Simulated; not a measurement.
# AuTi2Si4Al6, PBE: a self-consistent calculation at fixed positions

Program: an electronic-structure code (development build), plane waves with its own PAW datasets. The cell is a known structure type with other elements put in, at an estimated volume. It was generated, and needn't be a real material.

## Input

Lengths are in Å, energies in eV and positions fractional. Keys for the starting density, mixing and convergence are left out.

```yaml
crystal:
  lattice:
    - [2.009015, 3.479715, 0.0]
    - [-2.009015, 3.479715, 0.0]
    - [0.0, -2.31981, 16.152025]
  atoms:
    - { symbol: Au, position: [0.0, 0.0, 0.0] }
    - { symbol: Ti, position: [0.43416, 0.43426, 0.30258] }
    - { symbol: Ti, position: [0.56584, 0.56574, 0.69742] }
    - { symbol: Si, position: [0.13521, 0.13521, 0.40563] }
    - { symbol: Si, position: [0.86479, 0.86479, 0.59437] }
    - { symbol: Al, position: [0.68281, 0.68271, 0.04833] }
    - { symbol: Al, position: [0.31719, 0.31729, 0.95167] }
    - { symbol: Al, position: [0.81467, 0.81457, 0.44391] }
    - { symbol: Al, position: [0.18533, 0.18543, 0.55609] }
    - { symbol: Si, position: [0.73393, 0.73383, 0.20169] }
    - { symbol: Si, position: [0.26607, 0.26617, 0.79831] }
    - { symbol: Al, position: [0.05152, 0.05152, 0.15456] }
    - { symbol: Al, position: [0.94848, 0.94848, 0.84544] }
kpoints:
  mp_grid: { grid: [5, 5, 2], shift: [0.0, 0.0, 0.0] }
magnetization:
  spin_polarized: false
scf:
  occupations: { method: fermi_dirac, width: 0.0758 }
  lower_state_search: "off"
hamiltonian:
  pseudopotentials: { kind: paw }
  xc: pbe
basis:
  ecutwfc: 420
```

## Result

- Free energy: -23917.6241 eV per cell, -1839.8172 eV per atom (its zero depends on the PAW datasets)
- Energy extrapolated to zero smearing: -23917.5628 eV per cell
- Valence electrons: 77
- k-points at the start of the run: 26
- Spin: not polarised

Electrons near each atom are the smooth valence density's integral over a sphere (radii in Å: Au 1.40, Ti 1.40, Si 1.40, Al 1.40). The spheres may overlap, only waves up to 11 Å⁻¹ are summed, and the values aren't ionic charges.

| Atom | Electrons |
|---|---|
| Au 1 | 18.55 |
| Ti 2 | 10.59 |
| Ti 3 | 10.59 |
| Si 4 | 3.64 |
| Si 5 | 3.64 |
| Al 6 | 2.65 |
| Al 7 | 2.65 |
| Al 8 | 2.40 |
| Al 9 | 2.40 |
| Si 10 | 3.59 |
| Si 11 | 3.59 |
| Al 12 | 2.35 |
| Al 13 | 2.35 |

Long-wave Fourier components of the smooth valence density, as its integral over the cell times exp(-iG·r), in electrons:

| h k l | d, Å | Re | Im |
|---|---|---|---|
| 0 0 1 | 16.152 | 10.3 | 0.00 |
| 0 0 2 | 8.076 | 3.11 | 0.00 |
| 0 0 3 | 5.384 | 26.6 | 0.00 |
| 0 0 4 | 4.038 | 16.7 | 0.00 |
| 0 1 0 | 3.471 | 1.64 | 0.00 |
| 1 0 0 | 3.471 | 1.65 | 0.00 |
| 1 1 -1 | 3.471 | 1.65 | 0.00 |
| 0 1 -1 | 3.444 | 19.4 | 0.00 |
| 1 0 -1 | 3.444 | 19.4 | 0.00 |
| 1 1 0 | 3.444 | 19.4 | 0.00 |
| 0 1 1 | 3.345 | 11.5 | 0.00 |
| 1 0 1 | 3.345 | 11.4 | 0.00 |
| 1 1 -2 | 3.345 | 11.4 | 0.00 |
| 0 1 -2 | 3.275 | 17.3 | 0.00 |

This state isn't known to be the ground state.
